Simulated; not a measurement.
# Re2Pd6, r2SCAN with spin-orbit coupling: a self-consistent calculation at fixed positions

Program: an electronic-structure code (development build), plane waves with its own PAW datasets. The cell is a known structure type with other elements put in, then strained and with its atoms displaced. It was generated, and needn't be a real material.

## Input

Lengths are in Å, energies in eV and positions fractional. Keys for the starting density, mixing and convergence are left out.

```yaml
crystal:
  lattice:
    - [2.776046, 4.835638, -0.027147]
    - [-2.853864, 4.880566, 0.047132]
    - [-0.06864, 0.010662, 5.033198]
  atoms:
    - { symbol: Re, position: [0.33887, 0.334737, 0.247205] }
    - { symbol: Re, position: [0.660546, 0.6729, 0.757694] }
    - { symbol: Pd, position: [0.340609, 0.660994, 0.998677] }
    - { symbol: Pd, position: [0.327081, 0.007974, 0.509731] }
    - { symbol: Pd, position: [0.99865, 0.336842, 0.999101] }
    - { symbol: Pd, position: [0.666857, 0.337917, 0.506061] }
    - { symbol: Pd, position: [0.670527, 0.997742, 0.001515] }
    - { symbol: Pd, position: [0.997705, 0.667867, 0.501275] }
kpoints:
  mp_grid: { grid: [4, 4, 4], shift: [0.0, 0.5, 0.5] }
magnetization:
  noncollinear: true
  spin_orbit: true
scf:
  occupations: { method: fermi_dirac, width: 0.0186 }
hamiltonian:
  pseudopotentials: { kind: paw_fr }
  xc: r2scan
basis:
  ecutwfc: 500
```

## Result

- Free energy: -63570.6263 eV per cell, -7946.3283 eV per atom (its zero depends on the PAW datasets)
- Energy extrapolated to zero smearing: -63570.6239 eV per cell
- Valence electrons: 138
- k-points at the start of the run: 32
- Spin: spinor wavefunctions, with every site's spin moment under 0.01 μB

Electrons near each atom are the smooth valence density's integral over a sphere (radii in Å: Re 1.40, Pd 1.40). The spheres may overlap, only waves up to 11 Å⁻¹ are summed, and the values aren't ionic charges.

| Atom | Electrons |
|---|---|
| Re 1 | 14.83 |
| Re 2 | 14.97 |
| Pd 3 | 17.82 |
| Pd 4 | 17.69 |
| Pd 5 | 17.73 |
| Pd 6 | 17.67 |
| Pd 7 | 17.67 |
| Pd 8 | 17.59 |

Long-wave Fourier components of the smooth valence density, as its integral over the cell times exp(-iG·r), in electrons:

| h k l | d, Å | Re | Im |
|---|---|---|---|
| 0 0 1 | 5.032 | 0.80 | 1.68 |
| 0 1 0 | 4.904 | -12.5 | -0.09 |
| 1 1 0 | 4.858 | -11.6 | -0.13 |
| 1 0 0 | 4.837 | -12.2 | 0.59 |
| 0 1 1 | 3.557 | -17.1 | 1.42 |
| 1 0 -1 | 3.524 | 14.6 | 1.33 |
| 1 1 1 | 3.502 | 17.2 | -0.08 |
| 1 1 -1 | 3.488 | -17.5 | 0.30 |
| 0 1 -1 | 3.468 | 15.4 | 0.08 |
| 1 0 1 | 3.451 | -16.4 | 0.40 |
| 1 2 0 | 2.826 | -18.8 | 0.01 |
| 1 -1 0 | 2.814 | -15.5 | 0.11 |
| 2 1 0 | 2.788 | -18.7 | 0.14 |
| 0 0 2 | 2.516 | 45.8 | -1.61 |

This state isn't known to be the ground state.
